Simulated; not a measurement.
# Ir2Eu4Ga6, PBE: a self-consistent calculation at fixed positions

Program: an electronic-structure code (development build), plane waves with its own PAW datasets. The cell is disordered. It was generated, and needn't be a real material.

## Input

Lengths are in Å, energies in eV and positions fractional. Keys for the starting density, mixing and convergence are left out.

```yaml
crystal:
  lattice:
    - [6.625832, -0.70857, 0.347585]
    - [-0.202325, 6.034152, -0.703209]
    - [-0.384636, 0.341935, 6.30452]
  atoms:
    - { symbol: Ir, position: [0.796826, 0.25481, 0.103862] }
    - { symbol: Ir, position: [0.635603, 0.420414, 0.77772] }
    - { symbol: Eu, position: [0.551549, 0.051593, 0.449245] }
    - { symbol: Eu, position: [0.051084, 0.252438, 0.492539] }
    - { symbol: Eu, position: [0.292871, 0.0818, 0.897801] }
    - { symbol: Eu, position: [0.131685, 0.737712, 0.273563] }
    - { symbol: Ga, position: [0.70215, 0.671974, 0.261951] }
    - { symbol: Ga, position: [0.378595, 0.631508, 0.614452] }
    - { symbol: Ga, position: [0.006616, 0.518627, 0.871799] }
    - { symbol: Ga, position: [0.397768, 0.407792, 0.254607] }
    - { symbol: Ga, position: [0.86354, 0.824156, 0.606853] }
    - { symbol: Ga, position: [0.450608, 0.685177, 0.989424] }
kpoints:
  mp_grid: { grid: [3, 3, 3], shift: [0.5, 0.5, 0.5] }
magnetization:
  spin_polarized: false
scf:
  occupations: { method: fermi_dirac }
  lower_state_search: "off"
hamiltonian:
  pseudopotentials: { kind: paw }
  xc: pbe
basis:
  ecutwfc: 420
```

## Result

- Free energy: -81608.6381 eV per cell, -6800.7198 eV per atom (its zero depends on the PAW datasets)
- Energy extrapolated to zero smearing: -81607.1129 eV per cell
- Valence electrons: 180
- k-points at the start of the run: 14
- Spin: not polarised

Electrons near each atom are the smooth valence density's integral over a sphere (radii in Å: Ir 1.40, Eu 1.40, Ga 1.40). The spheres may overlap, only waves up to 11 Å⁻¹ are summed, and the values aren't ionic charges.

| Atom | Electrons |
|---|---|
| Ir 1 | 15.78 |
| Ir 2 | 16.01 |
| Eu 3 | 14.93 |
| Eu 4 | 14.90 |
| Eu 5 | 14.81 |
| Eu 6 | 14.96 |
| Ga 7 | 12.23 |
| Ga 8 | 12.31 |
| Ga 9 | 12.18 |
| Ga 10 | 12.37 |
| Ga 11 | 12.07 |
| Ga 12 | 12.42 |

Long-wave Fourier components of the smooth valence density, as its integral over the cell times exp(-iG·r), in electrons:

| h k l | d, Å | Re | Im |
|---|---|---|---|
| 1 0 0 | 6.601 | -12.8 | 1.74 |
| 0 0 1 | 6.313 | -3.80 | -4.48 |
| 0 1 0 | 6.003 | -22.8 | 1.46 |
| 1 -1 0 | 4.803 | -4.27 | -0.89 |
| 1 0 -1 | 4.616 | -6.28 | -1.24 |
| 1 0 1 | 4.510 | -3.81 | -1.51 |
| 0 1 -1 | 4.492 | -17.3 | -2.19 |
| 0 1 1 | 4.221 | -10.5 | -8.10 |
| 1 1 0 | 4.150 | 9.29 | -6.97 |
| 1 -1 1 | 3.885 | -5.22 | -12.0 |
| 1 -1 -1 | 3.763 | -19.5 | -16.7 |
| 1 1 -1 | 3.563 | -1.51 | -15.9 |
| 1 1 1 | 3.380 | 22.1 | -23.0 |
| 2 0 0 | 3.300 | 7.43 | 5.35 |

This state isn't known to be the ground state.
